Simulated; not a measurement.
# Cu2MnGeS4, a composed functional +U: a self-consistent calculation at fixed positions

Program: an electronic-structure code (development build), plane waves with its own PAW datasets. The cell is a known structure type with other elements put in, at an estimated volume. It was generated, and needn't be a real material.

## Input

Lengths are in Å, energies in eV and positions fractional. Keys for the starting density, mixing and convergence are left out.

```yaml
crystal:
  lattice:
    - [0.0, 5.285906, 0.0]
    - [5.285906, 0.0, 0.0]
    - [2.642953, 2.642953, -5.21642]
  atoms:
    - { symbol: Cu, position: [0.75, 0.25, 0.5], spin: 1.0 }
    - { symbol: Cu, position: [0.25, 0.75, 0.5], spin: 1.0 }
    - { symbol: Mn, position: [0.0, 0.0, 0.0], spin: -4.5 }
    - { symbol: Ge, position: [0.5, 0.5, 0.0] }
    - { symbol: S, position: [0.1345, 0.1345, 0.249] }
    - { symbol: S, position: [0.8655, 0.3835, 0.751] }
    - { symbol: S, position: [0.6165, 0.6165, 0.249] }
    - { symbol: S, position: [0.3835, 0.8655, 0.751] }
kpoints:
  mp_grid: { grid: [4, 4, 4], shift: [0.0, 0.0, 0.0] }
magnetization:
  spin_polarized: true
scf:
  occupations: { method: fermi_dirac }
hamiltonian:
  pseudopotentials: { kind: paw }
  xc: { exchange: pbe, correlation: pbe }
  hubbard:
    sites:
      - { species: Cu, l: d, u_eff: 4.6 }
      - { species: Mn, l: d, u_eff: 4.13 }
    projectors: all-electron-ortho-atomic
basis:
  ecutwfc: 420
```

## Result

- Free energy: -25053.6046 eV per cell, -3131.7006 eV per atom (its zero depends on the PAW datasets)
- Energy extrapolated to zero smearing: -25053.6043 eV per cell
- Valence electrons: 91
- k-points at the start of the run: 13
- Spin: collinear
- Total spin moment of the cell: about -5.0 μB

Electrons near each atom are the smooth valence density's integral over a sphere (radii in Å: Cu 1.40, Mn 1.40, Ge 1.40, S 1.32). The spheres may overlap, only waves up to 11 Å⁻¹ are summed, and the values aren't ionic charges. The spin moments are the program's own, from other spheres that don't overlap.

| Atom | Electrons | Spin moment, μB |
|---|---|---|
| Cu 1 | 18.91 | -0.03 |
| Cu 2 | 18.91 | -0.03 |
| Mn 3 | 14.39 | -4.14 |
| Ge 4 | 13.46 | -0.02 |
| S 5 | 5.56 | -0.02 |
| S 6 | 5.56 | -0.02 |
| S 7 | 5.56 | -0.02 |
| S 8 | 5.56 | -0.02 |

Long-wave Fourier components of the smooth valence density, as the integral over the cell of the density times exp(-iG·r), in electrons:

| h k l | d, Å | Re | Im |
|---|---|---|---|
| 0 0 1 | 5.216 | -9.44 | 0.00 |
| 0 1 0 | 4.715 | 0.24 | 0.00 |
| 0 1 1 | 4.715 | 0.24 | 0.00 |
| 1 0 0 | 4.715 | 0.24 | 0.00 |
| 1 0 1 | 4.715 | 0.24 | 0.00 |
| 1 1 1 | 3.738 | -9.68 | 0.00 |
| 1 -1 0 | 3.738 | -9.68 | 0.00 |
| 1 1 0 | 3.038 | 49.4 | -10.8 |
| 1 1 2 | 3.038 | 49.4 | 10.8 |
| 1 -1 1 | 3.038 | 49.4 | -10.8 |
| 1 -1 -1 | 3.038 | 49.4 | 10.8 |
| 0 1 2 | 2.905 | 1.21 | 0.00 |
| 0 1 -1 | 2.905 | 1.21 | 0.00 |
| 1 0 2 | 2.905 | 1.21 | 0.00 |

This state isn't known to be the ground state.
